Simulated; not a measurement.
# ClBeMg, PBE: a self-consistent calculation at fixed positions

Program: an electronic-structure code (development build), plane waves with its own PAW datasets. The cell is a known structure type with other elements put in, then strained and with its atoms displaced. It was generated, and needn't be a real material.

## Input

Lengths are in Å, energies in eV and positions fractional. Keys for the starting density, mixing and convergence are left out.

```yaml
crystal:
  lattice:
    - [-0.070057, 2.867758, 3.017336]
    - [2.992923, -0.091892, 3.039171]
    - [2.96967, 2.866341, -0.06864]
  atoms:
    - { symbol: Cl, position: [0.027025, 0.05031, 0.922965] }
    - { symbol: Be, position: [0.193417, 0.279086, 0.325249] }
    - { symbol: Mg, position: [0.449279, 0.512291, 0.506153] }
kpoints:
  mp_grid: { grid: [5, 5, 5], shift: [0.0, 0.5, 0.0] }
magnetization:
  spin_polarized: false
scf:
  occupations: { method: fermi_dirac }
  lower_state_search: "off"
hamiltonian:
  pseudopotentials: { kind: paw }
  xc: pbe
basis:
  ecutwfc: 420
```

## Result

- Free energy: -3094.0848 eV per cell, -1031.3616 eV per atom (its zero depends on the PAW datasets)
- Energy extrapolated to zero smearing: -3094.0483 eV per cell
- Valence electrons: 19
- k-points at the start of the run: 63
- Spin: not polarised

Electrons near each atom are the smooth valence density's integral over a sphere (radii in Å: Cl 1.28, Be 1.31, Mg 1.40). The spheres may overlap, only waves up to 11 Å⁻¹ are summed, and the values aren't ionic charges.

| Atom | Electrons |
|---|---|
| Cl 1 | 6.23 |
| Be 2 | 1.86 |
| Mg 3 | 8.99 |

Long-wave Fourier components of the smooth valence density, as its integral over the cell times exp(-iG·r), in electrons:

| h k l | d, Å | Re | Im |
|---|---|---|---|
| 0 1 0 | 3.513 | -3.78 | -1.52 |
| 1 0 0 | 3.477 | -2.86 | -3.77 |
| 0 0 1 | 3.473 | -4.19 | 1.42 |
| 1 1 1 | 3.369 | -3.00 | -0.82 |
| 1 1 0 | 3.061 | 9.50 | -0.04 |
| 0 1 1 | 3.015 | 10.0 | 0.20 |
| 1 0 1 | 2.911 | 9.39 | 3.08 |
| 1 0 -1 | 2.166 | 7.14 | 1.00 |
| 0 1 -1 | 2.143 | 7.30 | -1.53 |
| 1 2 1 | 2.131 | 7.58 | 0.14 |
| 1 -1 0 | 2.128 | 7.29 | 2.60 |
| 2 1 1 | 2.078 | 6.65 | 2.62 |
| 1 1 2 | 2.062 | 7.16 | 1.67 |
| 1 1 -1 | 1.853 | -4.78 | -2.35 |

This state isn't known to be the ground state.
